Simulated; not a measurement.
# Tl3Ge7Fe2, a composed functional +U: a self-consistent calculation at fixed positions

Program: an electronic-structure code (development build), plane waves with its own PAW datasets. The cell is a known structure type with other elements put in, then strained and with its atoms displaced. It was generated, and needn't be a real material.

## Input

Lengths are in Å, energies in eV and positions fractional. Keys for the starting density, mixing and convergence are left out.

```yaml
crystal:
  lattice:
    - [4.486811, 0.12092, -0.05671]
    - [1.8809, -13.296725, 0.125303]
    - [0.056562, 0.051121, -4.122385]
  atoms:
    - { symbol: Tl, position: [0.021099, 0.997769, 0.982942] }
    - { symbol: Tl, position: [0.312563, 0.349819, 0.498801] }
    - { symbol: Tl, position: [0.633912, 0.640324, 0.485438] }
    - { symbol: Ge, position: [0.491856, 0.001472, 0.488991] }
    - { symbol: Ge, position: [0.243573, 0.547226, 0.950481] }
    - { symbol: Ge, position: [0.763786, 0.453067, 0.9727] }
    - { symbol: Ge, position: [0.35253, 0.197993, 0.035625] }
    - { symbol: Ge, position: [0.620342, 0.824956, 0.96049] }
    - { symbol: Ge, position: [0.065746, 0.83418, 0.534025] }
    - { symbol: Ge, position: [0.910597, 0.164966, 0.497818] }
    - { symbol: Fe, position: [0.065103, 0.748163, 0.954978] }
    - { symbol: Fe, position: [0.871797, 0.25748, 0.984176] }
kpoints:
  mp_grid: { grid: [4, 2, 5], shift: [0.0, 0.0, 0.5] }
magnetization:
  spin_polarized: false
scf:
  occupations: { method: gaussian, width: 0.1653 }
  lower_state_search: "off"
hamiltonian:
  pseudopotentials: { kind: paw }
  xc: { exchange: r2scan, correlation: pbesol }
  hubbard:
    projectors: all-electron-ortho-atomic
    sites: [{ species: Fe, l: d, u_eff: 4.31 }]
basis:
  ecutwfc: 500
```

## Result

- Free energy: -73540.7115 eV per cell, -6128.3926 eV per atom (its zero depends on the PAW datasets)
- Energy extrapolated to zero smearing: -73540.6695 eV per cell
- Valence electrons: 169
- k-points at the start of the run: 22
- Spin: not polarised

Electrons near each atom are the smooth valence density's integral over a sphere (radii in Å: Tl 1.40, Ge 1.40, Fe 1.40). The spheres may overlap, only waves up to 11 Å⁻¹ are summed, and the values aren't ionic charges.

| Atom | Electrons |
|---|---|
| Tl 1 | 11.38 |
| Tl 2 | 11.29 |
| Tl 3 | 11.25 |
| Ge 4 | 12.68 |
| Ge 5 | 12.86 |
| Ge 6 | 12.86 |
| Ge 7 | 13.00 |
| Ge 8 | 13.04 |
| Ge 9 | 13.18 |
| Ge 10 | 12.94 |
| Fe 11 | 16.05 |
| Fe 12 | 15.88 |

Eigenvalues of the Hubbard occupation matrices (for one spin):

- Fe 11 3d: 0.13 0.74 0.79 0.91 0.94
- Fe 12 3d: 0.14 0.60 0.89 0.91 0.93

Long-wave Fourier components of the smooth valence density, as its integral over the cell times exp(-iG·r), in electrons:

| h k l | d, Å | Re | Im |
|---|---|---|---|
| 0 1 0 | 13.340 | 8.25 | -1.11 |
| 0 2 0 | 6.670 | -20.1 | 3.23 |
| 1 0 0 | 4.458 | 16.4 | 1.05 |
| 0 3 0 | 4.447 | -17.9 | 6.04 |
| 1 1 0 | 4.381 | 9.20 | 0.90 |
| 0 0 1 | 4.120 | 27.2 | 12.2 |
| 1 -1 0 | 4.091 | 2.73 | -1.16 |
| 0 1 -1 | 3.963 | -6.31 | 2.41 |
| 1 2 0 | 3.918 | -21.0 | -0.74 |
| 0 1 1 | 3.912 | -24.5 | -3.30 |
| 0 2 -1 | 3.542 | -4.46 | 4.99 |
| 1 -2 0 | 3.526 | -17.1 | -4.48 |
| 0 2 1 | 3.470 | -15.5 | 2.90 |
| 1 3 0 | 3.344 | -11.4 | -10.2 |

This state isn't known to be the ground state.
